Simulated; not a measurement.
# Tb2Al4Si4, PBE +U: a self-consistent calculation at fixed positions

Program: an electronic-structure code (development build), plane waves with its own PAW datasets. The cell matches entry 1521449 of the Crystallography Open Database, at 0.972 times its volume per atom.

## Input

Lengths are in Å, energies in eV and positions fractional. Keys for the starting density, mixing and convergence are left out.

```yaml
crystal:
  lattice:
    - [4.1445386, 0.0, 0.0]
    - [-2.0722693, 3.58927543, 0.0]
    - [0.0, 0.0, 13.06757963]
  atoms:
    - { symbol: Tb, position: [0.0, 0.0, 0.0], spin: 6.0 }
    - { symbol: Tb, position: [0.0, 0.0, 0.5], spin: 6.0 }
    - { symbol: Al, position: [0.3333, 0.6667, 0.3221], spin: 0.0 }
    - { symbol: Al, position: [0.3333, 0.6667, 0.8221], spin: 0.0 }
    - { symbol: Al, position: [0.6667, 0.3333, 0.1779], spin: 0.0 }
    - { symbol: Al, position: [0.6667, 0.3333, 0.6779], spin: 0.0 }
    - { symbol: Si, position: [0.3333, 0.6667, 0.1301], spin: 0.0 }
    - { symbol: Si, position: [0.3333, 0.6667, 0.6301], spin: 0.0 }
    - { symbol: Si, position: [0.6667, 0.3333, 0.3699], spin: 0.0 }
    - { symbol: Si, position: [0.6667, 0.3333, 0.8699], spin: 0.0 }
kpoints:
  mp_grid: { grid: [5, 5, 2], shift: [0.0, 0.0, 0.5] }
magnetization:
  spin_polarized: true
scf:
  occupations: { method: fermi_dirac }
hamiltonian:
  pseudopotentials: { kind: paw }
  xc: pbe
  hubbard:
    projectors: all-electron-ortho-atomic
    sites: [{ species: Tb, l: f, u_eff: 6.49 }]
basis:
  ecutwfc: 420
```

## Result

- Free energy: -24583.7568 eV per cell, -2458.3757 eV per atom (its zero depends on the PAW datasets)
- Energy extrapolated to zero smearing: -24583.7094 eV per cell
- Valence electrons: 66
- k-points at the start of the run: 25 (the crystal's symmetry wasn't imposed)
- Spin: collinear
- Total spin moment of the cell: about 12.3 μB

Electrons near each atom are the smooth valence density's integral over a sphere (radii in Å: Tb 1.40, Al 1.40, Si 1.40). The spheres may overlap, only waves up to 11 Å⁻¹ are summed, and the values aren't ionic charges. The spin moments are the program's own, from other spheres that don't overlap.

| Atom | Electrons | Spin moment, μB |
|---|---|---|
| Tb 1 | 16.76 | 6.08 |
| Tb 2 | 16.76 | 6.08 |
| Al 3 | 2.26 | -0.01 |
| Al 4 | 2.26 | -0.01 |
| Al 5 | 2.26 | -0.01 |
| Al 6 | 2.26 | -0.01 |
| Si 7 | 3.60 | -0.02 |
| Si 8 | 3.60 | -0.02 |
| Si 9 | 3.60 | -0.02 |
| Si 10 | 3.60 | -0.02 |

Long-wave Fourier components of the smooth valence density, as its integral over the cell times exp(-iG·r), in electrons:

| h k l | d, Å | Re | Im |
|---|---|---|---|
| 0 0 2 | 6.534 | 27.2 | 0.00 |
| 1 0 0 | 3.589 | 20.7 | 0.00 |
| 1 -1 0 | 3.589 | 20.7 | 0.00 |
| 0 1 0 | 3.589 | 20.7 | 0.00 |
| 0 0 4 | 3.267 | 18.1 | 0.00 |
| 1 0 2 | 3.146 | 21.9 | 0.00 |
| 1 0 -2 | 3.146 | 27.4 | 0.00 |
| 1 -1 2 | 3.146 | 27.4 | 0.00 |
| 1 -1 -2 | 3.146 | 21.9 | 0.00 |
| 0 1 2 | 3.146 | 27.4 | 0.00 |
| 0 1 -2 | 3.146 | 21.9 | 0.00 |
| 1 0 4 | 2.416 | 19.8 | 0.00 |
| 1 0 -4 | 2.416 | 19.7 | 0.00 |
| 1 -1 4 | 2.416 | 19.7 | 0.00 |

This state isn't known to be the ground state. An open f shell has many self-consistent states, and a run often ends in a higher one.
